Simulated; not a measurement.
# Sr2B4Ir4, PBE: a self-consistent calculation at fixed positions

Program: an electronic-structure code (development build), plane waves with its own PAW datasets. The cell matches entry 7209434 of the Crystallography Open Database, at 1.004 times its volume per atom.

## Input

Lengths are in Å, energies in eV and positions fractional. Keys for the starting density, mixing and convergence are left out.

```yaml
crystal:
  lattice:
    - [0.0, 4.708013, 3.017354]
    - [0.0, -4.708013, 3.017354]
    - [5.368356, 0.0, -3.017354]
  atoms:
    - { symbol: Sr, position: [0.0, 0.0, 0.0] }
    - { symbol: Sr, position: [0.75, 0.25, 0.5] }
    - { symbol: B, position: [0.323, 0.677, 0.0] }
    - { symbol: B, position: [0.677, 0.323, 0.0] }
    - { symbol: B, position: [0.427, 0.573, 0.5] }
    - { symbol: B, position: [0.073, 0.927, 0.5] }
    - { symbol: Ir, position: [0.3698, 0.3698, 0.7396] }
    - { symbol: Ir, position: [0.6302, 0.6302, 0.2604] }
    - { symbol: Ir, position: [0.3802, 0.8802, 0.7604] }
    - { symbol: Ir, position: [0.1198, 0.6198, 0.2396] }
kpoints:
  mp_grid: { grid: [4, 4, 4], shift: [0.0, 0.0, 0.5] }
magnetization:
  spin_polarized: false
scf:
  occupations: { method: methfessel_paxton, width: 0.0313 }
  lower_state_search: "off"
hamiltonian:
  pseudopotentials: { kind: paw }
  xc: pbe
basis:
  ecutwfc: 420
```

## Result

- Free energy: -55459.5720 eV per cell, -5545.9572 eV per atom (its zero depends on the PAW datasets)
- Energy extrapolated to zero smearing: -55459.5719 eV per cell
- Valence electrons: 100
- k-points at the start of the run: 15
- Spin: not polarised

Electrons near each atom are the smooth valence density's integral over a sphere (radii in Å: Sr 1.40, B 1.15, Ir 1.40). The spheres may overlap, only waves up to 11 Å⁻¹ are summed, and the values aren't ionic charges.

| Atom | Electrons |
|---|---|
| Sr 1 | 8.14 |
| Sr 2 | 8.14 |
| B 3 | 3.13 |
| B 4 | 3.13 |
| B 5 | 3.13 |
| B 6 | 3.13 |
| Ir 7 | 16.37 |
| Ir 8 | 16.37 |
| Ir 9 | 16.37 |
| Ir 10 | 16.37 |

Long-wave Fourier components of the smooth valence density, as its integral over the cell times exp(-iG·r), in electrons:

| h k l | d, Å | Re | Im |
|---|---|---|---|
| 0 1 0 | 4.593 | -13.3 | 13.3 |
| 1 0 0 | 4.593 | -13.3 | -13.3 |
| 0 1 -1 | 4.593 | -13.3 | -13.3 |
| 1 0 -1 | 4.593 | -13.3 | 13.3 |
| 1 -1 1 | 3.540 | 3.71 | 0.00 |
| 1 -1 -1 | 3.540 | 3.71 | 0.00 |
| 0 1 1 | 2.926 | 18.4 | 18.4 |
| 1 0 1 | 2.926 | 18.4 | -18.4 |
| 0 1 -2 | 2.926 | 18.4 | -18.4 |
| 1 0 -2 | 2.926 | 18.4 | 18.4 |
| 1 -2 0 | 2.695 | -5.90 | 5.90 |
| 2 -1 0 | 2.695 | -5.90 | 5.90 |
| 1 -2 1 | 2.695 | -5.90 | -5.90 |
| 2 -1 -1 | 2.695 | -5.90 | -5.90 |

This state isn't known to be the ground state.
